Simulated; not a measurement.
# Nb3Mn3Si3, r2SCAN +U: a self-consistent calculation at fixed positions

Program: an electronic-structure code (development build), plane waves with its own PAW datasets. The cell matches entry 1008919 of the Crystallography Open Database, at 0.986 times its volume per atom.

## Input

Lengths are in Å, energies in eV and positions fractional. Keys for the starting density, mixing and convergence are left out.

```yaml
crystal:
  lattice:
    - [6.386794, 0.0, 0.0]
    - [-3.193397, 5.531127, 0.0]
    - [0.0, 0.0, 3.536827]
  atoms:
    - { symbol: Nb, position: [0.589, 0.0, 0.5], spin: 1.0 }
    - { symbol: Nb, position: [0.411, 0.411, 0.5], spin: 1.0 }
    - { symbol: Nb, position: [0.0, 0.589, 0.5], spin: 1.0 }
    - { symbol: Mn, position: [0.242, 0.0, 0.0], spin: 4.5 }
    - { symbol: Mn, position: [0.758, 0.758, 0.0], spin: 4.5 }
    - { symbol: Mn, position: [0.0, 0.242, 0.0], spin: 4.5 }
    - { symbol: Si, position: [0.3333, 0.6667, 0.0] }
    - { symbol: Si, position: [0.6667, 0.3333, 0.0] }
    - { symbol: Si, position: [0.0, 0.0, 0.5] }
kpoints:
  mp_grid: { grid: [3, 3, 5], shift: [0.0, 0.0, 0.0] }
magnetization:
  spin_polarized: true
scf:
  occupations: { method: fermi_dirac }
hamiltonian:
  pseudopotentials: { kind: paw }
  xc: r2scan
  hubbard:
    sites: [{ species: Mn, l: d, u_eff: 2.08 }]
    projectors: all-electron-ortho-atomic
basis:
  ecutwfc: 500
```

## Result

- Free energy: -27321.2893 eV per cell, -3035.6988 eV per atom (its zero depends on the PAW datasets)
- Energy extrapolated to zero smearing: -27321.2251 eV per cell
- Valence electrons: 96
- k-points at the start of the run: 12
- Spin: collinear
- Total spin moment of the cell: about 9.8 μB

Electrons near each atom are the smooth valence density's integral over a sphere (radii in Å: Nb 1.40, Mn 1.40, Si 1.40). The spheres may overlap, only waves up to 11 Å⁻¹ are summed, and the values aren't ionic charges. The spin moments are the program's own, from other spheres that don't overlap.

| Atom | Electrons | Spin moment, μB |
|---|---|---|
| Nb 1 | 11.52 | -0.22 |
| Nb 2 | 11.52 | -0.22 |
| Nb 3 | 11.52 | -0.22 |
| Mn 4 | 14.87 | 3.47 |
| Mn 5 | 14.87 | 3.47 |
| Mn 6 | 14.87 | 3.47 |
| Si 7 | 4.02 | -0.03 |
| Si 8 | 4.02 | -0.03 |
| Si 9 | 4.32 | -0.08 |

Long-wave Fourier components of the smooth valence density, as its integral over the cell times exp(-iG·r), in electrons:

| h k l | d, Å | Re | Im |
|---|---|---|---|
| 1 0 0 | 5.531 | 7.30 | 0.00 |
| 0 1 0 | 5.531 | 7.30 | 0.00 |
| 1 -1 0 | 5.531 | 7.30 | 0.00 |
| 0 0 1 | 3.537 | 11.7 | 0.00 |
| 1 1 0 | 3.193 | -14.8 | -6.18 |
| 1 -2 0 | 3.193 | -14.8 | -6.18 |
| 2 -1 0 | 3.193 | -14.8 | 6.18 |
| 1 0 1 | 2.980 | 13.9 | 0.00 |
| 1 0 -1 | 2.980 | 13.9 | 0.00 |
| 0 1 1 | 2.980 | 13.9 | 0.00 |
| 0 1 -1 | 2.980 | 13.9 | 0.00 |
| 1 -1 1 | 2.980 | 13.9 | 0.00 |
| 1 -1 -1 | 2.980 | 13.9 | 0.00 |
| 2 0 0 | 2.766 | 1.78 | 0.00 |

This state isn't known to be the ground state.
